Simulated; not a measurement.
# SeBeO4, BLYP: a self-consistent calculation at fixed positions

Program: an electronic-structure code (development build), plane waves with its own PAW datasets. The cell is a known structure type with other elements put in, at an estimated volume, with no exact symmetry. It was generated, and needn't be a real material.

## Input

Lengths are in Å, energies in eV and positions fractional. Keys for the starting density, mixing and convergence are left out.

```yaml
crystal:
  lattice:
    - [0.003587, 4.58393752, -0.00203957]
    - [4.58125978, 0.003587, -0.00088425]
    - [2.29310258, 2.2953292, -3.51824529]
  atoms:
    - { symbol: Se, position: [0.972101, 0.006439, 0.014232] }
    - { symbol: Be, position: [0.750407, 0.267285, 0.521636] }
    - { symbol: O, position: [0.345681, 0.991236, 0.756919] }
    - { symbol: O, position: [0.006577, 0.112492, 0.289527] }
    - { symbol: O, position: [0.891203, 0.241601, 0.748349] }
    - { symbol: O, position: [0.738186, 0.634035, 0.261016] }
kpoints:
  mp_grid: { grid: [5, 5, 5], shift: [0.5, 0.5, 0.5] }
magnetization:
  spin_polarized: false
scf:
  occupations: { method: fermi_dirac }
  lower_state_search: "off"
hamiltonian:
  pseudopotentials: { kind: paw }
  xc: blyp
basis:
  ecutwfc: 420
```

## Result

- Free energy: -7845.7220 eV per cell, -1307.6203 eV per atom (its zero depends on the PAW datasets)
- Energy extrapolated to zero smearing: -7845.7220 eV per cell
- Valence electrons: 42
- k-points at the start of the run: 63
- Spin: not polarised

Electrons near each atom are the smooth valence density's integral over a sphere (radii in Å: Se 1.40, Be 1.31, O 0.95). The spheres may overlap, only waves up to 11 Å⁻¹ are summed, and the values aren't ionic charges.

| Atom | Electrons |
|---|---|
| Se 1 | 20.07 |
| Be 2 | 5.12 |
| O 3 | 5.96 |
| O 4 | 5.85 |
| O 5 | 6.33 |
| O 6 | 6.10 |

Long-wave Fourier components of the smooth valence density, as its integral over the cell times exp(-iG·r), in electrons:

| h k l | d, Å | Re | Im |
|---|---|---|---|
| 1 0 1 | 3.842 | 16.2 | -3.80 |
| 0 1 1 | 3.839 | 16.8 | 4.84 |
| 1 0 0 | 3.839 | 17.4 | 6.66 |
| 0 1 0 | 3.838 | 17.6 | -5.51 |
| 0 0 1 | 3.517 | 9.33 | -0.75 |
| 1 1 1 | 3.243 | 10.7 | 2.15 |
| 1 -1 0 | 3.238 | 11.9 | 2.36 |
| 1 1 2 | 2.385 | 10.6 | 11.3 |
| 1 1 0 | 2.383 | 9.90 | -10.2 |
| 1 -1 1 | 2.382 | 7.99 | -9.88 |
| 1 -1 -1 | 2.382 | 7.93 | 12.6 |
| 2 0 1 | 2.292 | 0.27 | 1.95 |
| 0 2 1 | 2.291 | 1.92 | -0.60 |
| 1 0 2 | 2.088 | 4.62 | -1.22 |

This state isn't known to be the ground state.
